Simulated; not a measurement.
# NiCa11O12, r2SCAN +U: a self-consistent calculation at fixed positions

Program: an electronic-structure code (development build), plane waves with its own PAW datasets. The cell is a crystal's, with a point defect. It was generated, and needn't be a real material.

## Input

Lengths are in Å, energies in eV and positions fractional. Keys for the starting density, mixing and convergence are left out.

```yaml
crystal:
  lattice:
    - [0.0, 4.8538206, 4.8538206]
    - [4.8538206, 0.0, 4.8538206]
    - [7.2807309, 7.2807309, 0.0]
  atoms:
    - { symbol: Ni, position: [0.0, 0.0, 0.0], spin: 3.0 }
    - { symbol: Ca, position: [0.0, 0.0, 0.333333333] }
    - { symbol: Ca, position: [0.0, 0.0, 0.666666667] }
    - { symbol: Ca, position: [0.0, 0.5, 0.0] }
    - { symbol: Ca, position: [0.0, 0.5, 0.333333333] }
    - { symbol: Ca, position: [0.0, 0.5, 0.666666667] }
    - { symbol: Ca, position: [0.5, 0.0, 0.0] }
    - { symbol: Ca, position: [0.5, 0.0, 0.333333333] }
    - { symbol: Ca, position: [0.5, 0.0, 0.666666667] }
    - { symbol: Ca, position: [0.5, 0.5, 0.0] }
    - { symbol: Ca, position: [0.5, 0.5, 0.333333333] }
    - { symbol: Ca, position: [0.5, 0.5, 0.666666667] }
    - { symbol: O, position: [0.25, 0.25, 0.166666667] }
    - { symbol: O, position: [0.25, 0.25, 0.5] }
    - { symbol: O, position: [0.253452192, 0.253452192, 0.831031872] }
    - { symbol: O, position: [0.253452192, 0.746547808, 0.168968128] }
    - { symbol: O, position: [0.25, 0.75, 0.5] }
    - { symbol: O, position: [0.253452192, 0.746547808, 0.831031872] }
    - { symbol: O, position: [0.746547808, 0.253452192, 0.168968128] }
    - { symbol: O, position: [0.75, 0.25, 0.5] }
    - { symbol: O, position: [0.746547808, 0.253452192, 0.831031872] }
    - { symbol: O, position: [0.746547808, 0.746547808, 0.168968128] }
    - { symbol: O, position: [0.75, 0.75, 0.5] }
    - { symbol: O, position: [0.75, 0.75, 0.833333333] }
kpoints:
  mp_grid: { grid: [3, 3, 2], shift: [0.5, 0.5, 0.5] }
magnetization:
  spin_polarized: true
scf:
  occupations: { method: fermi_dirac }
hamiltonian:
  pseudopotentials: { kind: paw }
  xc: r2scan
  hubbard:
    projectors: all-electron-ortho-atomic
    sites: [{ species: Ni, l: d, u_eff: 5.75 }]
basis:
  ecutwfc: 500
total_charge: 1
```

## Result

- Free energy: -32753.2648 eV per cell, -1364.7194 eV per atom (its zero depends on the PAW datasets)
- Energy extrapolated to zero smearing: -32753.1192 eV per cell
- Valence electrons: 199
- k-points at the start of the run: 6
- Spin: collinear
- Total spin moment of the cell: about 1.9 μB

Electrons near each atom are the smooth valence density's integral over a sphere (radii in Å: Ni 1.38, Ca 1.40, O 0.95). The spheres may overlap, only waves up to 11 Å⁻¹ are summed, and the values aren't ionic charges. The spin moments are the program's own, from other spheres that don't overlap.

| Atom | Electrons | Spin moment, μB |
|---|---|---|
| Ni 1 | 16.56 | 1.85 |
| Ca 2 | 8.55 | 0.00 |
| Ca 3 | 8.55 | 0.00 |
| Ca 4 | 8.55 | 0.00 |
| Ca 5 | 8.56 | 0.00 |
| Ca 6 | 8.56 | 0.00 |
| Ca 7 | 8.55 | 0.00 |
| Ca 8 | 8.56 | 0.00 |
| Ca 9 | 8.56 | 0.00 |
| Ca 10 | 8.54 | 0.00 |
| Ca 11 | 8.59 | 0.00 |
| Ca 12 | 8.59 | 0.00 |
| O 13 | 5.66 | 0.00 |
| O 14 | 5.66 | -0.01 |
| O 15 | 5.63 | 0.01 |
| O 16 | 5.63 | 0.00 |
| O 17 | 5.66 | -0.01 |
| O 18 | 5.63 | 0.00 |
| O 19 | 5.63 | 0.00 |
| O 20 | 5.66 | -0.01 |
| O 21 | 5.63 | 0.00 |
| O 22 | 5.63 | 0.01 |
| O 23 | 5.66 | -0.01 |
| O 24 | 5.66 | 0.00 |

Eigenvalues of the Hubbard occupation matrices (spin up; spin down):

- Ni 1 3d: 1.00 1.00 1.00 1.00 1.00; 0.08 0.08 1.00 1.00 1.00

Long-wave Fourier components of the smooth valence density, as its integral over the cell times exp(-iG·r), in electrons:

| h k l | d, Å | Re | Im |
|---|---|---|---|
| 0 0 1 | 8.407 | 7.61 | 0.00 |
| 1 1 1 | 5.945 | 7.50 | 0.00 |
| 0 1 0 | 5.605 | 7.34 | 0.00 |
| 0 1 1 | 5.605 | 7.77 | 0.00 |
| 1 0 0 | 5.605 | 7.34 | 0.00 |
| 1 0 1 | 5.605 | 7.77 | 0.00 |
| 1 1 0 | 4.854 | 8.02 | 0.00 |
| 1 1 2 | 4.854 | 7.38 | 0.00 |
| 0 0 2 | 4.204 | 7.25 | 0.00 |
| 0 1 2 | 4.078 | 8.13 | 0.00 |
| 1 0 2 | 4.078 | 8.13 | 0.00 |
| 0 1 -1 | 4.078 | 7.59 | 0.00 |
| 1 0 -1 | 4.078 | 7.59 | 0.00 |
| 1 1 3 | 3.432 | 7.88 | 0.00 |

This state isn't known to be the ground state.
